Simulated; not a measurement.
# Ti2H4Re, a composed functional: a self-consistent calculation at fixed positions

Program: an electronic-structure code (development build), plane waves with its own PAW datasets. The cell is a crystal's, with a point defect. It was generated, and needn't be a real material.

## Input

Lengths are in Å, energies in eV and positions fractional. Keys for the starting density, mixing and convergence are left out.

```yaml
crystal:
  lattice:
    - [-2.3638, 0.030155, 2.377808]
    - [2.371876, -0.018038, 2.385885]
    - [-0.048193, 4.724526, 0.012117]
  atoms:
    - { symbol: Ti, position: [0.022078, 0.93659, 0.993749] }
    - { symbol: Ti, position: [0.458821, 0.491925, 0.496577] }
    - { symbol: H, position: [0.029869, 0.507843, 0.251885] }
    - { symbol: H, position: [0.502526, 0.98505, 0.751821] }
    - { symbol: H, position: [0.009608, 0.49074, 0.769866] }
    - { symbol: H, position: [0.527608, 0.033005, 0.245324] }
    - { symbol: Re, position: [0.949097, 0.917196, 0.505674] }
kpoints:
  mp_grid: { grid: [5, 5, 4], shift: [0.0, 0.5, 0.0] }
magnetization:
  spin_polarized: false
scf:
  occupations: { method: fermi_dirac }
  lower_state_search: "off"
hamiltonian:
  pseudopotentials: { kind: paw }
  xc: { exchange: { rpw86: 0.67, slater: 0.33 }, correlation: pbe }
basis:
  ecutwfc: 420
```

## Result

- Free energy: -15842.4487 eV per cell, -2263.2070 eV per atom (its zero depends on the PAW datasets)
- Energy extrapolated to zero smearing: -15842.3991 eV per cell
- Valence electrons: 43
- k-points at the start of the run: 51
- Spin: not polarised

Electrons near each atom are the smooth valence density's integral over a sphere (radii in Å: Ti 1.40, H 0.66, Re 1.40). The spheres may overlap, only waves up to 11 Å⁻¹ are summed, and the values aren't ionic charges.

| Atom | Electrons |
|---|---|
| Ti 1 | 11.54 |
| Ti 2 | 12.24 |
| H 3 | 0.73 |
| H 4 | 0.71 |
| H 5 | 0.72 |
| H 6 | 0.70 |
| Re 7 | 14.81 |

Long-wave Fourier components of the smooth valence density, as its integral over the cell times exp(-iG·r), in electrons:

| h k l | d, Å | Re | Im |
|---|---|---|---|
| 0 0 1 | 4.724 | -11.6 | 0.58 |
| 0 1 0 | 3.364 | 7.38 | 7.33 |
| 1 0 0 | 3.352 | 8.99 | -0.30 |
| 1 0 1 | 2.757 | 6.21 | -0.89 |
| 0 1 -1 | 2.754 | 6.93 | -1.49 |
| 0 1 1 | 2.726 | 6.15 | -0.17 |
| 1 0 -1 | 2.711 | 6.28 | -2.19 |
| 1 1 0 | 2.382 | 13.5 | 8.34 |
| 1 -1 0 | 2.368 | 14.8 | -2.89 |
| 0 0 2 | 2.362 | 15.9 | 0.42 |
| 1 -1 1 | 2.134 | -5.62 | -2.47 |
| 1 1 1 | 2.131 | -3.19 | -3.88 |
| 1 1 -1 | 2.122 | -3.51 | -4.19 |
| 1 -1 -1 | 2.099 | -5.68 | -2.95 |

This state isn't known to be the ground state.
